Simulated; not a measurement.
# Y2Se6Ag2Li2, PBE: a self-consistent calculation at fixed positions

Program: an electronic-structure code (development build), plane waves with its own PAW datasets. The cell is a known structure type with other elements put in, then strained and with its atoms displaced. It was generated, and needn't be a real material.

## Input

Lengths are in Å, energies in eV and positions fractional. Keys for the starting density, mixing and convergence are left out.

```yaml
crystal:
  lattice:
    - [4.084102, 0.010463, -0.088385]
    - [2.024735, -6.391041, 0.14876]
    - [0.221766, 0.292551, -10.026695]
  atoms:
    - { symbol: "Y", position: [0.000261, 0.00169, 0.00045] }
    - { symbol: "Y", position: [0.015717, 0.997217, 0.51138] }
    - { symbol: Se, position: [0.653999, 0.724359, 0.952701] }
    - { symbol: Se, position: [0.366066, 0.280176, 0.450134] }
    - { symbol: Se, position: [0.365532, 0.269269, 0.053231] }
    - { symbol: Se, position: [0.645141, 0.735374, 0.540818] }
    - { symbol: Ag, position: [0.52665, 0.930161, 0.740802] }
    - { symbol: Ag, position: [0.477389, 0.06858, 0.256229] }
    - { symbol: Se, position: [0.062833, 0.853613, 0.246215] }
    - { symbol: Se, position: [0.893493, 0.166199, 0.749745] }
    - { symbol: Li, position: [0.232067, 0.500246, 0.74978] }
    - { symbol: Li, position: [0.744395, 0.497984, 0.244851] }
kpoints:
  mp_grid: { grid: [5, 3, 2], shift: [0.5, 0.5, 0.5] }
magnetization:
  spin_polarized: false
scf:
  occupations: { method: fermi_dirac }
  lower_state_search: "off"
hamiltonian:
  pseudopotentials: { kind: paw }
  xc: pbe
basis:
  ecutwfc: 420
```

## Result

- Free energy: -56111.7187 eV per cell, -4675.9766 eV per atom (its zero depends on the PAW datasets)
- Energy extrapolated to zero smearing: -56111.6041 eV per cell
- Valence electrons: 162
- k-points at the start of the run: 15
- Spin: not polarised

Electrons near each atom are the smooth valence density's integral over a sphere (radii in Å: Y 1.40, Se 1.40, Ag 1.40, Li 1.40). The spheres may overlap, only waves up to 11 Å⁻¹ are summed, and the values aren't ionic charges.

| Atom | Electrons |
|---|---|
| Y 1 | 9.08 |
| Y 2 | 9.13 |
| Se 3 | 15.11 |
| Se 4 | 15.19 |
| Se 5 | 15.16 |
| Se 6 | 15.29 |
| Ag 7 | 18.43 |
| Ag 8 | 18.49 |
| Se 9 | 15.28 |
| Se 10 | 15.27 |
| Li 11 | 2.27 |
| Li 12 | 2.28 |

Long-wave Fourier components of the smooth valence density, as its integral over the cell times exp(-iG·r), in electrons:

| h k l | d, Å | Re | Im |
|---|---|---|---|
| 0 0 1 | 10.006 | -1.58 | -0.69 |
| 0 1 0 | 6.388 | 52.0 | -0.73 |
| 0 1 -1 | 5.535 | 5.78 | 0.14 |
| 0 1 1 | 5.245 | -8.33 | -0.94 |
| 0 0 2 | 5.003 | -2.67 | -2.17 |
| 0 1 -2 | 4.057 | -29.3 | 5.18 |
| 1 0 0 | 3.891 | -25.4 | 4.21 |
| 1 1 0 | 3.884 | -26.5 | 3.42 |
| 0 1 2 | 3.830 | -28.2 | -0.50 |
| 1 0 1 | 3.702 | -21.8 | 1.17 |
| 1 1 1 | 3.650 | 26.5 | 0.94 |
| 1 1 -1 | 3.592 | -23.9 | -0.93 |
| 1 0 -1 | 3.556 | 26.0 | 0.47 |
| 0 0 3 | 3.335 | 1.46 | -0.80 |

This state isn't known to be the ground state.
